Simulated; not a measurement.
# Au4Sc4Mg4, a composed functional: a self-consistent calculation at fixed positions

Program: an electronic-structure code (development build), plane waves with its own PAW datasets. The cell is a known structure type with other elements put in, then strained and with its atoms displaced. It was generated, and needn't be a real material.

## Input

Lengths are in Å, energies in eV and positions fractional. Keys for the starting density, mixing and convergence are left out.

```yaml
crystal:
  lattice:
    - [7.012056, 0.048454, -0.101193]
    - [0.028624, 4.438718, 0.024366]
    - [-0.118488, 0.048296, 8.529835]
  atoms:
    - { symbol: Au, position: [0.285567, 0.271455, 0.363945] }
    - { symbol: Au, position: [0.243778, 0.711449, 0.884988] }
    - { symbol: Au, position: [0.747323, 0.264722, 0.123668] }
    - { symbol: Au, position: [0.727485, 0.753206, 0.644969] }
    - { symbol: Sc, position: [0.016608, 0.217064, 0.646595] }
    - { symbol: Sc, position: [0.461615, 0.736513, 0.182362] }
    - { symbol: Sc, position: [0.533406, 0.272537, 0.830339] }
    - { symbol: Sc, position: [0.948992, 0.73545, 0.326183] }
    - { symbol: Mg, position: [0.149165, 0.272283, 0.078316] }
    - { symbol: Mg, position: [0.390398, 0.775942, 0.552789] }
    - { symbol: Mg, position: [0.669534, 0.26283, 0.431596] }
    - { symbol: Mg, position: [0.875413, 0.751545, 0.948696] }
kpoints:
  mp_grid: { grid: [3, 4, 2], shift: [0.5, 0.0, 0.0] }
magnetization:
  spin_polarized: false
scf:
  occupations: { method: cold, width: 0.0143 }
  lower_state_search: "off"
hamiltonian:
  pseudopotentials: { kind: paw }
  xc: { exchange: r2scan, correlation: pbesol }
basis:
  ecutwfc: 500
```

## Result

- Free energy: -69004.2546 eV per cell, -5750.3546 eV per atom (its zero depends on the PAW datasets)
- Energy extrapolated to zero smearing: -69004.2546 eV per cell
- Valence electrons: 160
- k-points at the start of the run: 14
- Spin: not polarised

Electrons near each atom are the smooth valence density's integral over a sphere (radii in Å: Au 1.40, Sc 1.40, Mg 1.40). The spheres may overlap, only waves up to 11 Å⁻¹ are summed, and the values aren't ionic charges.

| Atom | Electrons |
|---|---|
| Au 1 | 17.96 |
| Au 2 | 17.93 |
| Au 3 | 17.95 |
| Au 4 | 17.98 |
| Sc 5 | 9.23 |
| Sc 6 | 9.31 |
| Sc 7 | 9.26 |
| Sc 8 | 9.26 |
| Mg 9 | 9.05 |
| Mg 10 | 9.07 |
| Mg 11 | 9.08 |
| Mg 12 | 9.01 |

Long-wave Fourier components of the smooth valence density, as its integral over the cell times exp(-iG·r), in electrons:

| h k l | d, Å | Re | Im |
|---|---|---|---|
| 0 0 1 | 8.527 | 1.50 | -3.70 |
| 1 0 0 | 7.010 | -5.56 | 3.32 |
| 1 0 -1 | 5.492 | 10.8 | -3.27 |
| 1 0 1 | 5.341 | 4.48 | -2.48 |
| 0 1 0 | 4.438 | -8.13 | -0.03 |
| 0 0 2 | 4.263 | 2.98 | -0.92 |
| 0 1 1 | 3.955 | -32.6 | 4.81 |
| 0 1 -1 | 3.918 | 21.7 | -1.39 |
| 1 1 0 | 3.773 | 1.86 | 3.76 |
| 1 -1 0 | 3.727 | 1.17 | 2.87 |
| 1 0 -2 | 3.689 | -28.7 | -0.24 |
| 1 0 2 | 3.597 | 34.7 | -4.31 |
| 2 0 0 | 3.505 | -31.0 | 5.09 |
| 1 1 -1 | 3.458 | 16.0 | 5.96 |

This state isn't known to be the ground state.
